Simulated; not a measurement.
# O8Co4Mn2, r2SCAN: a self-consistent calculation at fixed positions

Program: an electronic-structure code (development build), plane waves with its own PAW datasets. The cell is a known structure type with other elements put in, then strained and with its atoms displaced. It was generated, and needn't be a real material.

## Input

Lengths are in Å, energies in eV and positions fractional. Keys for the starting density, mixing and convergence are left out.

```yaml
crystal:
  lattice:
    - [0.054958, 4.145613, 4.243648]
    - [4.19063, 0.012869, 4.285737]
    - [4.137334, 4.134406, 0.066165]
  atoms:
    - { symbol: O, position: [0.264024, 0.262733, 0.274111] }
    - { symbol: O, position: [0.291692, 0.743823, 0.739355] }
    - { symbol: O, position: [0.262985, 0.269649, 0.70032] }
    - { symbol: O, position: [0.730507, 0.282711, 0.729324] }
    - { symbol: O, position: [0.69866, 0.255783, 0.261523] }
    - { symbol: O, position: [0.738736, 0.749476, 0.737026] }
    - { symbol: O, position: [0.26437, 0.716103, 0.265037] }
    - { symbol: O, position: [0.72914, 0.750778, 0.284417] }
    - { symbol: Co, position: [0.494121, 0.504835, 0.502599] }
    - { symbol: Co, position: [0.003388, 0.496051, 0.505894] }
    - { symbol: Co, position: [0.511141, 0.503612, 0.001721] }
    - { symbol: Co, position: [0.497134, 0.989915, 0.499859] }
    - { symbol: Mn, position: [0.12508, 0.129717, 0.121152] }
    - { symbol: Mn, position: [0.882817, 0.865971, 0.865451] }
kpoints:
  mp_grid: { grid: [4, 4, 4], shift: [0.0, 0.0, 0.5] }
magnetization:
  spin_polarized: false
scf:
  occupations: { method: cold, width: 0.0369 }
  lower_state_search: "off"
hamiltonian:
  pseudopotentials: { kind: paw }
  xc: r2scan
basis:
  ecutwfc: 500
```

## Result

- Free energy: -32876.3151 eV per cell, -2348.3082 eV per atom (its zero depends on the PAW datasets)
- Energy extrapolated to zero smearing: -32876.3160 eV per cell
- Valence electrons: 146
- k-points at the start of the run: 32
- Spin: not polarised

Electrons near each atom are the smooth valence density's integral over a sphere (radii in Å: O 0.95, Co 1.39, Mn 1.40). The spheres may overlap, only waves up to 11 Å⁻¹ are summed, and the values aren't ionic charges.

| Atom | Electrons |
|---|---|
| O 1 | 5.69 |
| O 2 | 5.72 |
| O 3 | 5.71 |
| O 4 | 5.67 |
| O 5 | 5.70 |
| O 6 | 5.71 |
| O 7 | 5.69 |
| O 8 | 5.69 |
| Co 9 | 17.27 |
| Co 10 | 17.22 |
| Co 11 | 17.26 |
| Co 12 | 17.57 |
| Mn 13 | 14.42 |
| Mn 14 | 14.72 |

Long-wave Fourier components of the smooth valence density, as the integral over the cell of the density times exp(-iG·r), in electrons:

| h k l | d, Å | Re | Im |
|---|---|---|---|
| 1 1 1 | 4.862 | 16.4 | -1.37 |
| 0 1 0 | 4.842 | -16.3 | 1.61 |
| 1 0 0 | 4.778 | -17.5 | -0.66 |
| 0 0 1 | 4.761 | -18.0 | 1.22 |
| 1 1 0 | 4.231 | -0.60 | -1.02 |
| 0 1 1 | 4.136 | -1.46 | -0.53 |
| 1 0 1 | 4.133 | 0.23 | 3.64 |
| 1 2 1 | 2.996 | -21.0 | 1.65 |
| 2 1 1 | 2.965 | -21.6 | -0.65 |
| 0 1 -1 | 2.948 | 21.2 | 0.45 |
| 1 1 2 | 2.924 | -21.2 | -4.59 |
| 1 -1 0 | 2.923 | 21.0 | 1.32 |
| 1 0 -1 | 2.920 | 21.3 | 0.19 |
| 2 2 1 | 2.563 | -33.6 | -3.37 |

This state isn't known to be the ground state. Spin polarisation was switched off, and a magnetic state may lie much lower.
